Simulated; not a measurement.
# Mn4P4, HSE06: a self-consistent calculation at fixed positions

Program: an electronic-structure code (development build), plane waves with its own PAW datasets. The cell is strained, with displaced atoms. It was generated, and needn't be a real material.

## Input

Lengths are in Å, energies in eV and positions fractional. Keys for the starting density, mixing and convergence are left out.

```yaml
crystal:
  lattice:
    - [6.020427, 0.000348, 0.093999]
    - [0.000309, 5.086133, 0.023252]
    - [0.050414, 0.014029, 3.188507]
  atoms:
    - { symbol: Mn, position: [0.168316, 0.005089, 0.254986] }
    - { symbol: Mn, position: [0.805505, 0.999681, 0.745784] }
    - { symbol: Mn, position: [0.705081, 0.485059, 0.737686] }
    - { symbol: Mn, position: [0.275262, 0.504826, 0.336861] }
    - { symbol: P, position: [0.569683, 0.17644, 0.239106] }
    - { symbol: P, position: [0.444296, 0.819986, 0.728207] }
    - { symbol: P, position: [0.075797, 0.319267, 0.759401] }
    - { symbol: P, position: [0.923085, 0.694911, 0.258261] }
kpoints:
  mp_grid: { grid: [2, 3, 4], shift: [0, 0, 0] }
magnetization:
  spin_polarized: false
scf:
  occupations: { method: gaussian, width: 0.1885 }
hamiltonian:
  pseudopotentials: { kind: paw }
  xc: hse06
basis:
  ecutwfc: 420
```

## Result

The hybrid ran on the mesh above. Its free energy and density were then corrected to a 3×4×6 mesh, by adding the change that a PBE run showed between the two meshes.

- Free energy: -18612.8416 eV per cell, -2326.6052 eV per atom (its zero depends on the PAW datasets)
- Valence electrons: 80
- k-points at the start of the run: 14
- Spin: not polarised

Electrons near each atom are the smooth valence density's integral over a sphere (radii in Å: Mn 1.40, P 1.39). The spheres may overlap, only waves up to 11 Å⁻¹ are summed, and the values aren't ionic charges.

| Atom | Electrons |
|---|---|
| Mn 1 | 15.20 |
| Mn 2 | 15.37 |
| Mn 3 | 15.22 |
| Mn 4 | 15.36 |
| P 5 | 4.99 |
| P 6 | 4.91 |
| P 7 | 5.44 |
| P 8 | 5.25 |

Long-wave Fourier components of the smooth valence density, as the integral over the cell of the density times exp(-iG·r), in electrons:

| h k l | d, Å | Re | Im |
|---|---|---|---|
| 1 0 0 | 6.018 | 5.16 | 0.90 |
| 0 1 0 | 5.086 | 0.39 | -1.09 |
| 1 -1 0 | 3.885 | 10.5 | 1.39 |
| 1 1 0 | 3.884 | 11.8 | 1.49 |
| 0 0 1 | 3.187 | -7.31 | 1.56 |
| 2 0 0 | 3.009 | -27.8 | -4.84 |
| 1 0 1 | 2.854 | -33.1 | 1.53 |
| 1 0 -1 | 2.781 | 34.3 | 7.44 |
| 0 1 1 | 2.712 | 6.27 | -1.99 |
| 0 1 -1 | 2.690 | 4.35 | 1.03 |
| 2 -1 0 | 2.590 | 9.07 | -0.71 |
| 2 1 0 | 2.590 | 0.96 | 0.87 |
| 0 2 0 | 2.543 | 33.9 | 0.75 |
| 1 1 1 | 2.497 | 1.53 | -3.29 |

This state isn't known to be the ground state. Spin polarisation was switched off, and a magnetic state may lie much lower.
